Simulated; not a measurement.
# Hf10Ga6, LDA: a self-consistent calculation at fixed positions

Program: an electronic-structure code (development build), plane waves with its own PAW datasets. The cell matches entry 1523286 of the Crystallography Open Database, at 1.011 times its volume per atom.

## Input

Lengths are in Å, energies in eV and positions fractional. Keys for the starting density, mixing and convergence are left out.

```yaml
crystal:
  lattice:
    - [3.995755, 6.920846, 0.0]
    - [-3.995755, 6.920846, 0.0]
    - [0.0, 0.0, 5.698041]
  atoms:
    - { symbol: Hf, position: [0.3333, 0.3334, 0.0] }
    - { symbol: Hf, position: [0.6666, 0.6667, 0.5] }
    - { symbol: Hf, position: [0.6667, 0.6666, 0.0] }
    - { symbol: Hf, position: [0.3334, 0.3333, 0.5] }
    - { symbol: Ga, position: [0.61, 0.39, 0.25] }
    - { symbol: Ga, position: [0.61, 0.0, 0.75] }
    - { symbol: Ga, position: [0.0, 0.61, 0.25] }
    - { symbol: Ga, position: [0.39, 0.61, 0.75] }
    - { symbol: Ga, position: [0.39, 0.0, 0.25] }
    - { symbol: Ga, position: [0.0, 0.39, 0.75] }
    - { symbol: Hf, position: [0.25, 0.75, 0.25] }
    - { symbol: Hf, position: [0.25, 0.0, 0.75] }
    - { symbol: Hf, position: [0.0, 0.25, 0.25] }
    - { symbol: Hf, position: [0.75, 0.25, 0.75] }
    - { symbol: Hf, position: [0.75, 0.0, 0.25] }
    - { symbol: Hf, position: [0.0, 0.75, 0.75] }
kpoints:
  mp_grid: { grid: [3, 3, 3], shift: [0.0, 0.0, 0.5] }
magnetization:
  spin_polarized: false
scf:
  occupations: { method: fermi_dirac, width: 0.0828 }
  lower_state_search: "off"
hamiltonian:
  pseudopotentials: { kind: paw }
  xc: lda
basis:
  ecutwfc: 420
```

## Result

- Free energy: -177017.6713 eV per cell, -11063.6045 eV per atom (its zero depends on the PAW datasets)
- Energy extrapolated to zero smearing: -177017.4807 eV per cell
- Valence electrons: 338
- k-points at the start of the run: 10
- Spin: not polarised

Electrons near each atom are the smooth valence density's integral over a sphere (radii in Å: Hf 1.40, Ga 1.40). The spheres may overlap, only waves up to 11 Å⁻¹ are summed, and the values aren't ionic charges.

| Atom | Electrons |
|---|---|
| Hf 1 | 24.07 |
| Hf 2 | 24.07 |
| Hf 3 | 24.07 |
| Hf 4 | 24.07 |
| Ga 5 | 12.44 |
| Ga 6 | 12.44 |
| Ga 7 | 12.44 |
| Ga 8 | 12.44 |
| Ga 9 | 12.44 |
| Ga 10 | 12.44 |
| Hf 11 | 23.86 |
| Hf 12 | 23.86 |
| Hf 13 | 23.86 |
| Hf 14 | 23.86 |
| Hf 15 | 23.86 |
| Hf 16 | 23.86 |

Long-wave Fourier components of the smooth valence density, as its integral over the cell times exp(-iG·r), in electrons:

| h k l | d, Å | Re | Im |
|---|---|---|---|
| 1 0 0 | 6.921 | -13.1 | 0.00 |
| 0 1 0 | 6.921 | -13.1 | 0.00 |
| 1 1 0 | 6.921 | -13.0 | 0.00 |
| 0 1 1 | 4.399 | -0.02 | 0.00 |
| 0 1 -1 | 4.399 | -0.02 | 0.00 |
| 1 0 1 | 4.399 | 0.02 | 0.00 |
| 1 0 -1 | 4.399 | 0.02 | 0.00 |
| 1 -1 0 | 3.996 | 12.5 | 0.00 |
| 1 2 0 | 3.996 | 12.5 | 0.00 |
| 2 1 0 | 3.996 | 12.5 | 0.00 |
| 2 0 0 | 3.460 | -48.9 | 0.00 |
| 0 2 0 | 3.460 | -48.9 | 0.00 |
| 2 2 0 | 3.460 | -48.9 | 0.00 |
| 1 -1 1 | 3.272 | 30.0 | 0.00 |

This state isn't known to be the ground state.
